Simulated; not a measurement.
# Si8Sc4Ca4, a composed functional: a self-consistent calculation at fixed positions

Program: an electronic-structure code (development build), plane waves with its own PAW datasets. The cell is a known structure type with other elements put in, then strained and with its atoms displaced. It was generated, and needn't be a real material.

## Input

Lengths are in Å, energies in eV and positions fractional. Keys for the starting density, mixing and convergence are left out.

```yaml
crystal:
  lattice:
    - [8.344892, -0.09133, 0.193791]
    - [-0.043491, 3.95451, 0.116306]
    - [0.259602, 0.327186, 11.114082]
  atoms:
    - { symbol: Si, position: [0.236762, 0.277342, 0.419587] }
    - { symbol: Si, position: [0.297142, 0.79802, 0.942849] }
    - { symbol: Si, position: [0.711864, 0.149561, 0.087002] }
    - { symbol: Si, position: [0.746451, 0.729265, 0.578848] }
    - { symbol: Sc, position: [0.006045, 0.209339, 0.601742] }
    - { symbol: Sc, position: [0.492392, 0.744946, 0.110422] }
    - { symbol: Sc, position: [0.498126, 0.243922, 0.890309] }
    - { symbol: Sc, position: [0.026319, 0.75233, 0.390557] }
    - { symbol: Si, position: [0.650207, 0.224374, 0.661335] }
    - { symbol: Si, position: [0.814104, 0.729585, 0.157764] }
    - { symbol: Si, position: [0.15329, 0.239833, 0.832253] }
    - { symbol: Si, position: [0.307798, 0.773157, 0.327608] }
    - { symbol: Ca, position: [0.104999, 0.233285, 0.148916] }
    - { symbol: Ca, position: [0.360725, 0.789357, 0.638616] }
    - { symbol: Ca, position: [0.61643, 0.254557, 0.357187] }
    - { symbol: Ca, position: [0.861427, 0.711612, 0.87668] }
kpoints:
  mp_grid: { grid: [2, 5, 2], shift: [0.0, 0.5, 0.0] }
magnetization:
  spin_polarized: false
scf:
  occupations: { method: fermi_dirac }
  lower_state_search: "off"
hamiltonian:
  pseudopotentials: { kind: paw }
  xc: { exchange: r2scan, correlation: pbe }
basis:
  ecutwfc: 500
```

## Result

- Free energy: -20967.5654 eV per cell, -1310.4728 eV per atom (its zero depends on the PAW datasets)
- Energy extrapolated to zero smearing: -20967.4161 eV per cell
- Valence electrons: 116
- k-points at the start of the run: 12
- Spin: not polarised

Electrons near each atom are the smooth valence density's integral over a sphere (radii in Å: Si 1.40, Sc 1.40, Ca 1.40). The spheres may overlap, only waves up to 11 Å⁻¹ are summed, and the values aren't ionic charges.

| Atom | Electrons |
|---|---|
| Si 1 | 3.67 |
| Si 2 | 3.45 |
| Si 3 | 3.77 |
| Si 4 | 3.44 |
| Sc 5 | 9.43 |
| Sc 6 | 9.68 |
| Sc 7 | 9.56 |
| Sc 8 | 9.64 |
| Si 9 | 3.49 |
| Si 10 | 3.63 |
| Si 11 | 3.19 |
| Si 12 | 3.69 |
| Ca 13 | 8.37 |
| Ca 14 | 8.37 |
| Ca 15 | 8.36 |
| Ca 16 | 8.35 |

Long-wave Fourier components of the smooth valence density, as its integral over the cell times exp(-iG·r), in electrons:

| h k l | d, Å | Re | Im |
|---|---|---|---|
| 0 0 1 | 11.090 | 0.33 | -2.26 |
| 1 0 0 | 8.336 | -1.22 | -2.25 |
| 1 0 1 | 6.821 | -13.7 | 2.25 |
| 1 0 -1 | 6.516 | -12.2 | 4.60 |
| 0 0 2 | 5.545 | 3.56 | -0.54 |
| 1 0 2 | 4.722 | -4.02 | 0.56 |
| 1 0 -2 | 4.519 | 5.55 | 0.98 |
| 2 0 0 | 4.168 | 19.0 | -3.57 |
| 2 0 1 | 3.964 | -15.8 | 2.93 |
| 0 1 0 | 3.949 | 4.52 | 0.32 |
| 2 0 -1 | 3.842 | 17.5 | 6.82 |
| 0 1 1 | 3.792 | 0.72 | 2.33 |
| 0 0 3 | 3.697 | 0.32 | 3.23 |
| 0 1 -1 | 3.652 | -3.47 | 0.09 |

This state isn't known to be the ground state.
